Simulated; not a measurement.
# Y2N2, a composed functional: a self-consistent calculation at fixed positions

Program: an electronic-structure code (development build), plane waves with its own PAW datasets. The cell is strained, with displaced atoms. It was generated, and needn't be a real material.

## Input

Lengths are in Å, energies in eV and positions fractional. Keys for the starting density, mixing and convergence are left out.

```yaml
crystal:
  lattice:
    - [-2.454534, 4.997204, 2.528883]
    - [2.504458, 0.043919, 2.49097]
    - [2.533923, 2.53107, 0.014454]
  atoms:
    - { symbol: "Y", position: [0.966687, 0.907882, 0.056489] }
    - { symbol: "Y", position: [0.460992, 0.499413, 0.995808] }
    - { symbol: "N", position: [0.245855, 0.779235, 0.447629] }
    - { symbol: "N", position: [0.744411, 0.227923, 0.467415] }
kpoints:
  mp_grid: { grid: [2, 4, 4], shift: [0, 0, 0] }
magnetization:
  spin_polarized: false
scf:
  occupations: { method: fermi_dirac, width: 0.0758 }
hamiltonian:
  pseudopotentials: { kind: paw }
  xc: { exchange: pbe, correlation: pbe, exx: { coeff: 0.085 } }
basis:
  ecutwfc: 420
```

## Result

The hybrid ran on the mesh above. Its free energy and density were then corrected to a 3×6×6 mesh, by adding the change that a PBE run showed between the two meshes.

- Free energy: -8473.3701 eV per cell, -2118.3425 eV per atom (its zero depends on the PAW datasets)
- Valence electrons: 32
- k-points at the start of the run: 20
- Spin: not polarised

Electrons near each atom are the smooth valence density's integral over a sphere (radii in Å: Y 1.40, N 1.02). The spheres may overlap, only waves up to 11 Å⁻¹ are summed, and the values aren't ionic charges.

| Atom | Electrons |
|---|---|
| Y 1 | 9.00 |
| Y 2 | 8.95 |
| N 3 | 4.82 |
| N 4 | 4.80 |

Long-wave Fourier components of the smooth valence density, as its integral over the cell times exp(-iG·r), in electrons:

| h k l | d, Å | Re | Im |
|---|---|---|---|
| 1 0 0 | 5.763 | 0.03 | -0.29 |
| 0 1 1 | 3.041 | -0.82 | 0.85 |
| 1 0 1 | 3.026 | -0.25 | -2.32 |
| 0 1 0 | 2.991 | 0.30 | 2.84 |
| 1 1 1 | 2.920 | 2.94 | 1.67 |
| 0 0 1 | 2.898 | 3.22 | -3.47 |
| 2 0 0 | 2.882 | 2.23 | 4.03 |
| 1 -1 0 | 2.853 | 2.82 | -0.97 |
| 1 -1 -1 | 2.506 | 14.1 | -0.46 |
| 2 0 1 | 2.503 | 13.4 | 4.24 |
| 1 1 0 | 2.493 | 12.7 | 3.95 |
| 2 1 1 | 2.315 | 0.27 | 0.55 |
| 1 0 -1 | 2.299 | -0.14 | 1.11 |
| 2 -1 0 | 2.269 | -0.39 | -2.34 |

This state isn't known to be the ground state.
